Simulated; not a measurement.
# Li3LaBi2Ca2H2Br2, PBEsol: a self-consistent calculation at fixed positions

Program: an electronic-structure code (development build), plane waves with its own PAW datasets. The cell is a stack of two films. It was generated, and needn't be a real material.

## Input

Lengths are in Å, energies in eV and positions fractional. Keys for the starting density, mixing and convergence are left out.

```yaml
crystal:
  lattice:
    - [8.340929, -0.060812, 0.034816]
    - [-0.586888, -4.319425, -0.003176]
    - [0.034379, 0.001184, 8.593071]
  atoms:
    - { symbol: Li, position: [0.358752, 0.962255, 0.370911] }
    - { symbol: Li, position: [0.072971, 0.302924, 0.383355] }
    - { symbol: Li, position: [0.340919, 0.397116, 0.159011] }
    - { symbol: La, position: [0.696427, 0.616467, 0.391498] }
    - { symbol: Bi, position: [0.070862, 0.75985, 0.195609] }
    - { symbol: Bi, position: [0.586339, 0.077467, 0.085834] }
    - { symbol: Ca, position: [0.410846, 0.869328, 0.657927] }
    - { symbol: Ca, position: [0.129209, 0.376504, 0.846054] }
    - { symbol: H, position: [0.264186, 0.298825, 0.636161] }
    - { symbol: H, position: [0.258157, 0.860506, 0.848459] }
    - { symbol: Br, position: [0.937573, 0.83008, 0.677757] }
    - { symbol: Br, position: [0.585562, 0.333665, 0.848805] }
kpoints:
  mp_grid: { grid: [2, 4, 2], shift: [0.0, 0.5, 0.0] }
magnetization:
  spin_polarized: false
scf:
  occupations: { method: fermi_dirac }
  lower_state_search: "off"
hamiltonian:
  pseudopotentials: { kind: paw }
  xc: pbesol
basis:
  ecutwfc: 420
```

## Result

- Free energy: -40349.3598 eV per cell, -3362.4466 eV per atom (its zero depends on the PAW datasets)
- Energy extrapolated to zero smearing: -40349.2720 eV per cell
- Valence electrons: 86
- k-points at the start of the run: 8
- Spin: not polarised

Electrons near each atom are the smooth valence density's integral over a sphere (radii in Å: Li 1.40, La 1.40, Bi 1.40, Ca 1.40, H 0.66, Br 1.40). The spheres may overlap, only waves up to 11 Å⁻¹ are summed, and the values aren't ionic charges.

| Atom | Electrons |
|---|---|
| Li 1 | 2.66 |
| Li 2 | 2.62 |
| Li 3 | 2.65 |
| La 4 | 8.12 |
| Bi 5 | 12.93 |
| Bi 6 | 13.05 |
| Ca 7 | 8.49 |
| Ca 8 | 8.38 |
| H 9 | 0.61 |
| H 10 | 0.64 |
| Br 11 | 6.06 |
| Br 12 | 6.28 |

Long-wave Fourier components of the smooth valence density, as its integral over the cell times exp(-iG·r), in electrons:

| h k l | d, Å | Re | Im |
|---|---|---|---|
| 0 0 1 | 8.593 | 7.67 | -4.94 |
| 1 0 0 | 8.273 | -4.29 | -3.34 |
| 1 0 1 | 5.984 | 2.39 | -4.58 |
| 1 0 -1 | 5.936 | -7.52 | 1.87 |
| 0 1 0 | 4.324 | 5.29 | 7.45 |
| 0 0 2 | 4.296 | -13.2 | -6.99 |
| 2 0 0 | 4.136 | 12.8 | -20.0 |
| 1 -1 0 | 4.050 | -11.5 | -9.19 |
| 0 1 -1 | 3.863 | -4.30 | -9.30 |
| 0 1 1 | 3.862 | 9.15 | -12.7 |
| 1 0 2 | 3.825 | -13.1 | 14.2 |
| 1 0 -2 | 3.800 | -9.30 | 4.78 |
| 2 0 1 | 3.739 | -5.19 | -17.2 |
| 2 0 -1 | 3.715 | 17.3 | -15.9 |

This state isn't known to be the ground state.
